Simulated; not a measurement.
# Sc2In2Ag4AlAsO4, a composed functional: a self-consistent calculation at fixed positions

Program: an electronic-structure code (development build), plane waves with its own PAW datasets. The cell is a stack of two films. It was generated, and needn't be a real material.

## Input

Lengths are in Å, energies in eV and positions fractional. Keys for the starting density, mixing and convergence are left out.

```yaml
crystal:
  lattice:
    - [4.666968, -0.086025, -0.122551]
    - [-2.208436, -4.159176, 0.078093]
    - [-0.32184, -0.054602, 11.594926]
  atoms:
    - { symbol: Sc, position: [0.530583, 0.350221, 0.03009] }
    - { symbol: Sc, position: [0.88661, 0.99933, 0.354008] }
    - { symbol: In, position: [0.227605, 0.672016, 0.179904] }
    - { symbol: In, position: [0.554527, 0.348509, 0.490724] }
    - { symbol: Ag, position: [0.537864, 0.328958, 0.266645] }
    - { symbol: Ag, position: [0.872106, 0.000465, 0.574308] }
    - { symbol: Ag, position: [0.863066, 0.013988, 0.11221] }
    - { symbol: Ag, position: [0.215803, 0.677171, 0.429534] }
    - { symbol: Al, position: [0.58181, 0.361971, 0.823674] }
    - { symbol: As, position: [0.912133, 0.028241, 0.746359] }
    - { symbol: O, position: [0.842319, 0.62393, 0.931581] }
    - { symbol: O, position: [0.171625, 0.301096, 0.869781] }
    - { symbol: O, position: [0.465248, 0.939122, 0.781077] }
    - { symbol: O, position: [0.821119, 0.575513, 0.69234] }
kpoints:
  mp_grid: { grid: [4, 4, 2], shift: [0.5, 0.0, 0.0] }
magnetization:
  spin_polarized: false
scf:
  occupations: { method: fermi_dirac }
  lower_state_search: "off"
hamiltonian:
  pseudopotentials: { kind: paw }
  xc:
    exchange: { pbe: { weight: 1.0, kappa: 0.542, mu: 0.2031 } }
    correlation: lda
basis:
  ecutwfc: 420
```

## Result

- Free energy: -53780.5799 eV per cell, -3841.4700 eV per atom (its zero depends on the PAW datasets)
- Energy extrapolated to zero smearing: -53780.5195 eV per cell
- Valence electrons: 166
- k-points at the start of the run: 16
- Spin: not polarised

Electrons near each atom are the smooth valence density's integral over a sphere (radii in Å: Sc 1.40, In 1.40, Ag 1.40, Al 1.40, As 1.40, O 0.95). The spheres may overlap, only waves up to 11 Å⁻¹ are summed, and the values aren't ionic charges.

| Atom | Electrons |
|---|---|
| Sc 1 | 10.04 |
| Sc 2 | 9.71 |
| In 3 | 11.62 |
| In 4 | 11.62 |
| Ag 5 | 18.32 |
| Ag 6 | 18.70 |
| Ag 7 | 18.20 |
| Ag 8 | 18.23 |
| Al 9 | 3.54 |
| As 10 | 14.91 |
| O 11 | 5.76 |
| O 12 | 5.68 |
| O 13 | 5.62 |
| O 14 | 5.65 |

Long-wave Fourier components of the smooth valence density, as its integral over the cell times exp(-iG·r), in electrons:

| h k l | d, Å | Re | Im |
|---|---|---|---|
| 0 0 1 | 11.582 | -14.9 | -17.2 |
| 0 0 2 | 5.791 | -3.40 | -6.17 |
| 0 1 0 | 4.199 | 15.2 | -6.60 |
| 1 0 0 | 4.159 | 11.1 | 21.6 |
| 1 -1 0 | 3.991 | 19.5 | 5.39 |
| 1 0 -1 | 3.970 | 9.15 | -14.4 |
| 0 1 1 | 3.961 | -5.20 | 6.81 |
| 0 1 -1 | 3.934 | -1.87 | -21.6 |
| 1 0 1 | 3.862 | -15.0 | 18.7 |
| 0 0 3 | 3.861 | -14.5 | -14.7 |
| 1 -1 -1 | 3.835 | 13.7 | -12.9 |
| 1 -1 1 | 3.715 | -2.49 | 7.91 |
| 1 0 -2 | 3.450 | -20.5 | 10.1 |
| 0 1 2 | 3.417 | -9.28 | -16.3 |

This state isn't known to be the ground state.
